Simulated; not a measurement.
# Si4Dy2Al4, r2SCAN: a self-consistent calculation at fixed positions

Program: an electronic-structure code (development build), plane waves with its own PAW datasets. The cell matches entry 1521450 of the Crystallography Open Database, at 1.030 times its volume per atom.

## Input

Lengths are in Å, energies in eV and positions fractional. Keys for the starting density, mixing and convergence are left out.

```yaml
crystal:
  lattice:
    - [2.11293735, 3.65971856, 0.0]
    - [6.33881204, -3.65971856, 0.0]
    - [0.0, 0.0, 6.6331591]
  atoms:
    - { symbol: Si, position: [0.0, 0.3333, 0.2585] }
    - { symbol: Si, position: [0.5, 0.8333, 0.2585] }
    - { symbol: Si, position: [0.0, 0.6667, 0.7415] }
    - { symbol: Si, position: [0.5, 0.1667, 0.7415] }
    - { symbol: Dy, position: [0.0, 0.0, 0.0], spin: 5.0 }
    - { symbol: Dy, position: [0.5, 0.5, 0.0], spin: 5.0 }
    - { symbol: Al, position: [0.0, 0.3333, 0.6459] }
    - { symbol: Al, position: [0.5, 0.8333, 0.6459] }
    - { symbol: Al, position: [0.0, 0.6667, 0.3541] }
    - { symbol: Al, position: [0.5, 0.1667, 0.3541] }
kpoints:
  mp_grid: { grid: [4, 3, 3], shift: [0.0, 0.0, 0.5] }
magnetization:
  spin_polarized: true
scf:
  occupations: { method: fermi_dirac }
hamiltonian:
  pseudopotentials: { kind: paw }
  xc: r2scan
basis:
  ecutwfc: 500
```

## Result

- Free energy: -25958.6139 eV per cell, -2595.8614 eV per atom (its zero depends on the PAW datasets)
- Energy extrapolated to zero smearing: -25958.4538 eV per cell
- Valence electrons: 68
- k-points at the start of the run: 15
- Spin: collinear
- Total spin moment of the cell: about 9.3 μB

Electrons near each atom are the smooth valence density's integral over a sphere (radii in Å: Si 1.40, Dy 1.40, Al 1.40). The spheres may overlap, only waves up to 11 Å⁻¹ are summed, and the values aren't ionic charges. The spin moments are the program's own, from other spheres that don't overlap.

| Atom | Electrons | Spin moment, μB |
|---|---|---|
| Si 1 | 3.52 | -0.01 |
| Si 2 | 3.52 | -0.01 |
| Si 3 | 3.52 | -0.01 |
| Si 4 | 3.52 | -0.01 |
| Dy 5 | 17.82 | 4.64 |
| Dy 6 | 17.82 | 4.64 |
| Al 7 | 2.13 | 0.00 |
| Al 8 | 2.13 | 0.00 |
| Al 9 | 2.13 | 0.00 |
| Al 10 | 2.13 | 0.00 |

Long-wave Fourier components of the smooth valence density, as its integral over the cell times exp(-iG·r), in electrons:

| h k l | d, Å | Re | Im |
|---|---|---|---|
| 0 0 1 | 6.633 | 29.6 | 0.00 |
| 1 -1 0 | 3.660 | 23.0 | 0.00 |
| 1 1 0 | 3.660 | 23.0 | 0.00 |
| 0 2 0 | 3.660 | 23.0 | 0.00 |
| 0 0 2 | 3.317 | 20.4 | 0.00 |
| 1 1 1 | 3.204 | 24.3 | 0.00 |
| 1 1 -1 | 3.204 | 30.1 | 0.00 |
| 1 -1 1 | 3.204 | 30.1 | 0.00 |
| 1 -1 -1 | 3.204 | 24.3 | 0.00 |
| 0 2 1 | 3.204 | 30.2 | 0.00 |
| 0 2 -1 | 3.204 | 24.3 | 0.00 |
| 1 1 2 | 2.458 | 22.5 | 0.00 |
| 1 1 -2 | 2.458 | 22.5 | 0.00 |
| 1 -1 2 | 2.458 | 22.5 | 0.00 |

This state isn't known to be the ground state. An open f shell has many self-consistent states, and a run often ends in a higher one.
